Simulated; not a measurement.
# Cl2CeRb, PBEsol: a self-consistent calculation at fixed positions

Program: an electronic-structure code (development build), plane waves with its own PAW datasets. The cell is a known structure type with other elements put in, at an estimated volume. It was generated, and needn't be a real material.

## Input

Lengths are in Å, energies in eV and positions fractional. Keys for the starting density, mixing and convergence are left out.

```yaml
crystal:
  lattice:
    - [2.00516118, 3.47303253, 0.0]
    - [-2.00516118, 3.47303253, 0.0]
    - [0.0, -2.31535502, 7.53878759]
  atoms:
    - { symbol: Cl, position: [0.223, 0.223, 0.669] }
    - { symbol: Cl, position: [0.777, 0.777, 0.331] }
    - { symbol: Ce, position: [0.5, 0.5, 0.5] }
    - { symbol: Rb, position: [0.0, 0.0, 0.0] }
kpoints:
  mp_grid: { grid: [5, 5, 3], shift: [0.5, 0.5, 0.5] }
magnetization:
  spin_polarized: false
scf:
  occupations: { method: fermi_dirac, width: 0.0586 }
  lower_state_search: "off"
hamiltonian:
  pseudopotentials: { kind: paw }
  xc: pbesol
basis:
  ecutwfc: 420
```

## Result

- Free energy: -11828.3505 eV per cell, -2957.0876 eV per atom (its zero depends on the PAW datasets)
- Energy extrapolated to zero smearing: -11828.3053 eV per cell
- Valence electrons: 35
- k-points at the start of the run: 24
- Spin: not polarised

Electrons near each atom are the smooth valence density's integral over a sphere (radii in Å: Cl 1.28, Ce 1.40, Rb 1.40). The spheres may overlap, only waves up to 11 Å⁻¹ are summed, and the values aren't ionic charges.

| Atom | Electrons |
|---|---|
| Cl 1 | 6.39 |
| Cl 2 | 6.39 |
| Ce 3 | 9.64 |
| Rb 4 | 7.48 |

Long-wave Fourier components of the smooth valence density, as its integral over the cell times exp(-iG·r), in electrons:

| h k l | d, Å | Re | Im |
|---|---|---|---|
| 0 0 1 | 7.539 | -8.57 | 0.00 |
| 0 0 2 | 3.769 | 6.93 | 0.00 |
| 0 1 0 | 3.433 | 0.51 | 0.00 |
| 1 0 0 | 3.433 | 0.51 | 0.00 |
| 1 1 -1 | 3.433 | 0.51 | 0.00 |
| 0 1 -1 | 3.320 | 2.60 | 0.00 |
| 1 0 -1 | 3.320 | 2.60 | 0.00 |
| 1 1 0 | 3.320 | 2.60 | 0.00 |
| 0 1 1 | 2.959 | 13.9 | 0.00 |
| 1 0 1 | 2.959 | 13.9 | 0.00 |
| 1 1 -2 | 2.959 | 13.9 | 0.00 |
| 0 1 -2 | 2.755 | 4.31 | 0.00 |
| 1 0 -2 | 2.755 | 4.31 | 0.00 |
| 1 1 1 | 2.755 | 4.31 | 0.00 |

This state isn't known to be the ground state.
